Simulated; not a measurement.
# O4Ag2Ga2, PBE: a self-consistent calculation at fixed positions

Program: an electronic-structure code (development build), plane waves with its own PAW datasets. The cell is strained, with displaced atoms. It was generated, and needn't be a real material.

## Input

Lengths are in Å, energies in eV and positions fractional. Keys for the starting density, mixing and convergence are left out.

```yaml
crystal:
  lattice:
    - [3.087305, 0.018168, 0.077024]
    - [-1.527919, 2.602594, 0.007888]
    - [0.314368, 0.218675, 11.977429]
  atoms:
    - { symbol: O, position: [0.280821, 0.653019, 0.074923] }
    - { symbol: O, position: [0.670275, 0.310197, 0.582808] }
    - { symbol: O, position: [0.311601, 0.726932, 0.408906] }
    - { symbol: O, position: [0.674511, 0.385675, 0.910099] }
    - { symbol: Ag, position: [0.209502, 0.614008, 0.269377] }
    - { symbol: Ag, position: [0.642017, 0.352621, 0.761544] }
    - { symbol: Ga, position: [0.937637, 0.018616, 0.986737] }
    - { symbol: Ga, position: [0.980343, 0.067646, 0.503445] }
kpoints:
  mp_grid: { grid: [7, 7, 2], shift: [0.5, 0.5, 0.5] }
magnetization:
  spin_polarized: false
scf:
  occupations: { method: fermi_dirac }
  lower_state_search: "off"
hamiltonian:
  pseudopotentials: { kind: paw }
  xc: pbe
basis:
  ecutwfc: 420
```

## Result

- Free energy: -25013.4251 eV per cell, -3126.6781 eV per atom (its zero depends on the PAW datasets)
- Energy extrapolated to zero smearing: -25013.4236 eV per cell
- Valence electrons: 88
- k-points at the start of the run: 49
- Spin: not polarised

Electrons near each atom are the smooth valence density's integral over a sphere (radii in Å: O 0.95, Ag 1.40, Ga 1.40). The spheres may overlap, only waves up to 11 Å⁻¹ are summed, and the values aren't ionic charges.

| Atom | Electrons |
|---|---|
| O 1 | 5.66 |
| O 2 | 5.78 |
| O 3 | 5.89 |
| O 4 | 5.90 |
| Ag 5 | 18.68 |
| Ag 6 | 18.59 |
| Ga 7 | 12.83 |
| Ga 8 | 12.93 |

Long-wave Fourier components of the smooth valence density, as the integral over the cell of the density times exp(-iG·r), in electrons:

| h k l | d, Å | Re | Im |
|---|---|---|---|
| 0 0 1 | 11.960 | -0.76 | 1.60 |
| 0 0 2 | 5.980 | 0.53 | 8.66 |
| 0 0 3 | 3.987 | 2.69 | 2.54 |
| 0 0 4 | 2.990 | 31.5 | -8.79 |
| 1 0 0 | 2.668 | 5.64 | 1.53 |
| 1 -1 0 | 2.643 | -7.66 | 1.73 |
| 1 0 1 | 2.639 | -28.3 | -6.18 |
| 0 1 0 | 2.610 | -6.79 | -5.12 |
| 1 -1 1 | 2.595 | 25.6 | 6.90 |
| 1 0 -1 | 2.570 | 26.2 | 13.3 |
| 0 1 1 | 2.569 | 21.4 | 3.00 |
| 1 -1 -1 | 2.567 | -19.5 | -9.99 |
| 0 1 -1 | 2.532 | -24.3 | 0.04 |
| 1 0 2 | 2.495 | 17.6 | 5.20 |

This state isn't known to be the ground state.
